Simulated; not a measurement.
# CNH5, B3LYP: a self-consistent calculation at fixed positions

Program: an electronic-structure code (development build), plane waves with its own PAW datasets. The system is an isolated atom, molecule or cluster in a periodic box.

## Input

Lengths are in Å, energies in eV and positions fractional. Keys for the starting density, mixing and convergence are left out.

```yaml
crystal:
  lattice:
    - [9.52637, 0.0, 0.0]
    - [0.0, 9.040218, 0.0]
    - [0.0, 0.0, 8.861668]
  atoms:
    - { symbol: C, position: [0.427363001, 0.497973809, 0.488563306] }
    - { symbol: "N", position: [0.580278259, 0.50147891, 0.510184645] }
    - { symbol: H, position: [0.398151468, 0.587594544, 0.414764286] }
    - { symbol: H, position: [0.39730901, 0.396519644, 0.44191953] }
    - { symbol: H, position: [0.376284353, 0.514441264, 0.59549106] }
    - { symbol: H, position: [0.601352712, 0.603480356, 0.55573866] }
    - { symbol: H, position: [0.623715647, 0.502319656, 0.40450894] }
kpoints:
  mp_grid: { grid: [1, 1, 1], shift: [0, 0, 0] }
magnetization:
  spin_polarized: false
scf:
  occupations: { method: fermi_dirac }
hamiltonian:
  pseudopotentials: { kind: paw }
  xc: b3lyp
basis:
  ecutwfc: 420
```

## Result

- Free energy: -719.0786 eV per cell, -102.7255 eV per atom (its zero depends on the PAW datasets)
- Valence electrons: 14
- k-points at the start of the run: 1
- Spin: not polarised

Electrons near each atom are the smooth valence density's integral over a sphere (radii in Å: C 1.06, N 1.02, H 0.66). The spheres may overlap, only waves up to 11 Å⁻¹ are summed, and the values aren't ionic charges.

| Atom | Electrons |
|---|---|
| C 1 | 4.77 |
| N 2 | 5.45 |
| H 3 | 0.91 |
| H 4 | 0.95 |
| H 5 | 0.91 |
| H 6 | 0.96 |
| H 7 | 0.96 |

Long-wave Fourier components of the smooth valence density, as its integral over the cell times exp(-iG·r), in electrons:

| h k l | d, Å | Re | Im |
|---|---|---|---|
| 1 0 0 | 9.526 | -11.2 | 0.13 |
| 0 1 0 | 9.040 | -12.8 | 0.45 |
| 0 0 1 | 8.862 | -12.7 | -0.35 |
| 1 1 0 | 6.558 | 10.1 | -0.57 |
| 1 -1 0 | 6.558 | 10.6 | 0.13 |
| 1 0 1 | 6.488 | 9.97 | 0.06 |
| 1 0 -1 | 6.488 | 10.6 | -0.51 |
| 0 1 1 | 6.328 | 11.5 | -0.10 |
| 0 1 -1 | 6.328 | 11.7 | -0.63 |
| 1 1 1 | 5.271 | -8.91 | 0.31 |
| 1 1 -1 | 5.271 | -9.41 | 0.85 |
| 1 -1 1 | 5.271 | -9.56 | -0.16 |
| 1 -1 -1 | 5.271 | -9.78 | 0.17 |
| 2 0 0 | 4.763 | 4.94 | -0.28 |

This state isn't known to be the ground state.
